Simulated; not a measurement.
# IAs4O6Sr, a composed functional: a self-consistent calculation at fixed positions

Program: an electronic-structure code (development build), plane waves with its own PAW datasets. The cell is a known structure type with other elements put in, at an estimated volume. It was generated, and needn't be a real material.

## Input

Lengths are in Å, energies in eV and positions fractional. Keys for the starting density, mixing and convergence are left out.

```yaml
crystal:
  lattice:
    - [2.635636, 4.565051, 0.0]
    - [-2.635636, 4.565051, 0.0]
    - [0.0, 0.0, 9.15921]
  atoms:
    - { symbol: I, position: [0.0, 0.0, 0.0] }
    - { symbol: As, position: [0.3333, 0.3334, 0.215] }
    - { symbol: As, position: [0.6666, 0.6667, 0.215] }
    - { symbol: As, position: [0.3333, 0.3334, 0.785] }
    - { symbol: As, position: [0.6667, 0.6667, 0.785] }
    - { symbol: O, position: [0.5, 0.5, 0.323] }
    - { symbol: O, position: [0.5, 0.0, 0.323] }
    - { symbol: O, position: [0.0, 0.5, 0.323] }
    - { symbol: O, position: [0.0, 0.5, 0.677] }
    - { symbol: O, position: [0.5, 0.0, 0.677] }
    - { symbol: O, position: [0.5, 0.5, 0.677] }
    - { symbol: Sr, position: [0.0, 0.0, 0.5] }
kpoints:
  mp_grid: { grid: [4, 4, 2], shift: [0.0, 0.0, 0.5] }
magnetization:
  spin_polarized: false
scf:
  occupations: { method: fermi_dirac }
  lower_state_search: "off"
hamiltonian:
  pseudopotentials: { kind: paw }
  xc: { exchange: r2scan, correlation: pbe }
basis:
  ecutwfc: 500
```

## Result

- Free energy: -33950.5077 eV per cell, -2829.2090 eV per atom (its zero depends on the PAW datasets)
- Energy extrapolated to zero smearing: -33950.4239 eV per cell
- Valence electrons: 123
- k-points at the start of the run: 10
- Spin: not polarised

Electrons near each atom are the smooth valence density's integral over a sphere (radii in Å: I 1.40, As 1.40, O 0.95, Sr 1.40). The spheres may overlap, only waves up to 11 Å⁻¹ are summed, and the values aren't ionic charges.

| Atom | Electrons |
|---|---|
| I 1 | 15.11 |
| As 2 | 14.99 |
| As 3 | 14.99 |
| As 4 | 14.99 |
| As 5 | 14.99 |
| O 6 | 5.83 |
| O 7 | 5.83 |
| O 8 | 5.83 |
| O 9 | 5.83 |
| O 10 | 5.83 |
| O 11 | 5.83 |
| Sr 12 | 7.84 |

Long-wave Fourier components of the smooth valence density, as its integral over the cell times exp(-iG·r), in electrons:

| h k l | d, Å | Re | Im |
|---|---|---|---|
| 0 0 1 | 9.159 | 4.14 | 0.00 |
| 0 0 2 | 4.580 | -42.8 | 0.00 |
| 0 1 0 | 4.565 | -15.1 | 0.01 |
| 1 0 0 | 4.565 | -15.1 | 0.00 |
| 1 1 0 | 4.565 | -15.1 | 0.00 |
| 0 1 1 | 4.086 | 5.91 | 0.00 |
| 0 1 -1 | 4.086 | 5.91 | 0.00 |
| 1 0 1 | 4.086 | 5.90 | 0.01 |
| 1 0 -1 | 4.086 | 5.91 | -0.01 |
| 1 1 1 | 4.086 | 5.90 | -0.01 |
| 1 1 -1 | 4.086 | 5.91 | 0.01 |
| 0 1 2 | 3.233 | 39.9 | -0.01 |
| 0 1 -2 | 3.233 | 39.9 | -0.01 |
| 1 0 2 | 3.233 | 39.9 | 0.01 |

This state isn't known to be the ground state.
